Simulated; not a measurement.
# ZnAu, r2SCAN: a self-consistent calculation at fixed positions

Program: an electronic-structure code (development build), plane waves with its own PAW datasets. The cell is a known structure type with other elements put in, then strained and with its atoms displaced. It was generated, and needn't be a real material.

## Input

Lengths are in Å, energies in eV and positions fractional. Keys for the starting density, mixing and convergence are left out.

```yaml
crystal:
  lattice:
    - [3.244697, 0.011805, 0.020339]
    - [0.011805, 3.249334, 0.00108]
    - [0.020339, 0.00108, 3.195609]
  atoms:
    - { symbol: Zn, position: [0.507576, 0.590916, 0.513323] }
    - { symbol: Au, position: [0.999442, 0.076501, 0.974734] }
kpoints:
  mp_grid: { grid: [6, 6, 6], shift: [0.5, 0.5, 0.0] }
magnetization:
  spin_polarized: false
scf:
  occupations: { method: fermi_dirac }
  lower_state_search: "off"
hamiltonian:
  pseudopotentials: { kind: paw }
  xc: r2scan
basis:
  ecutwfc: 500
```

## Result

- Free energy: -16489.5459 eV per cell, -8244.7730 eV per atom (its zero depends on the PAW datasets)
- Energy extrapolated to zero smearing: -16489.5381 eV per cell
- Valence electrons: 31
- k-points at the start of the run: 108
- Spin: not polarised

Electrons near each atom are the smooth valence density's integral over a sphere (radii in Å: Zn 1.40, Au 1.40). The spheres may overlap, only waves up to 11 Å⁻¹ are summed, and the values aren't ionic charges.

| Atom | Electrons |
|---|---|
| Zn 1 | 11.15 |
| Au 2 | 17.86 |

Long-wave Fourier components of the smooth valence density, as its integral over the cell times exp(-iG·r), in electrons:

| h k l | d, Å | Re | Im |
|---|---|---|---|
| 0 1 0 | 3.249 | 3.73 | -1.04 |
| 1 0 0 | 3.244 | 3.76 | 0.47 |
| 0 0 1 | 3.195 | 3.54 | 2.71 |
| 1 1 0 | 2.304 | 13.5 | -8.14 |
| 1 0 1 | 2.291 | 15.6 | 0.47 |
| 1 -1 0 | 2.288 | 13.8 | 7.56 |
| 0 1 1 | 2.279 | 13.8 | -7.02 |
| 0 1 -1 | 2.278 | 13.1 | -8.43 |
| 1 0 -1 | 2.262 | 15.4 | -1.06 |
| 1 1 1 | 1.877 | 1.34 | 1.97 |
| 1 -1 1 | 1.868 | -0.49 | 1.16 |
| 1 1 -1 | 1.861 | -0.21 | -0.60 |
| 1 -1 -1 | 1.853 | 0.88 | -1.47 |
| 0 2 0 | 1.625 | 4.88 | -8.66 |

This state isn't known to be the ground state.
